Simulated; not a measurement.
# Si4As2, r2SCAN: a self-consistent calculation at fixed positions

Program: an electronic-structure code (development build), plane waves with its own PAW datasets. The cell is a crystal's, with a point defect. It was generated, and needn't be a real material.

## Input

Lengths are in Å, energies in eV and positions fractional. Keys for the starting density, mixing and convergence are left out.

```yaml
crystal:
  lattice:
    - [-2.467499, 0.002402, 2.468262]
    - [2.460272, 0.002474, 2.461035]
    - [7.2e-05, 4.930022, 0.004876]
  atoms:
    - { symbol: Si, position: [0.034302, 0.493466, 0.239239] }
    - { symbol: Si, position: [0.494361, 0.004983, 0.754265] }
    - { symbol: Si, position: [0.010422, 0.496192, 0.773242] }
    - { symbol: As, position: [0.540953, 0.000371, 0.231511] }
    - { symbol: Si, position: [0.017431, 0.027324, 0.96688] }
    - { symbol: As, position: [0.511841, 0.479103, 0.496653] }
kpoints:
  mp_grid: { grid: [5, 5, 4], shift: [0.5, 0.0, 0.0] }
magnetization:
  spin_polarized: false
scf:
  occupations: { method: cold, width: 0.0181 }
  lower_state_search: "off"
hamiltonian:
  pseudopotentials: { kind: paw }
  xc: r2scan
basis:
  ecutwfc: 500
```

## Result

- Free energy: -12265.1373 eV per cell, -2044.1896 eV per atom (its zero depends on the PAW datasets)
- Energy extrapolated to zero smearing: -12265.1373 eV per cell
- Valence electrons: 46
- k-points at the start of the run: 51
- Spin: not polarised

Electrons near each atom are the smooth valence density's integral over a sphere (radii in Å: Si 1.40, As 1.40). The spheres may overlap, only waves up to 11 Å⁻¹ are summed, and the values aren't ionic charges.

| Atom | Electrons |
|---|---|
| Si 1 | 5.13 |
| Si 2 | 5.38 |
| Si 3 | 5.32 |
| As 4 | 15.74 |
| Si 5 | 6.19 |
| As 6 | 16.26 |

Long-wave Fourier components of the smooth valence density, as its integral over the cell times exp(-iG·r), in electrons:

| h k l | d, Å | Re | Im |
|---|---|---|---|
| 0 0 1 | 4.930 | -7.99 | -9.73 |
| 1 0 0 | 3.490 | -18.3 | 2.90 |
| 0 1 0 | 3.480 | 0.14 | -1.95 |
| 1 0 1 | 2.850 | 12.3 | 8.24 |
| 1 0 -1 | 2.847 | 7.52 | -9.41 |
| 0 1 1 | 2.845 | 11.6 | -7.14 |
| 0 1 -1 | 2.841 | 11.6 | 9.26 |
| 0 0 2 | 2.465 | -0.87 | -1.16 |
| 1 1 0 | 2.465 | -0.82 | 2.66 |
| 1 -1 0 | 2.464 | -0.95 | 0.64 |
| 1 1 1 | 2.206 | -6.53 | 6.90 |
| 1 -1 -1 | 2.204 | -10.5 | -5.34 |
| 1 -1 1 | 2.204 | -6.43 | 9.16 |
| 1 1 -1 | 2.203 | -10.7 | -7.59 |

This state isn't known to be the ground state.
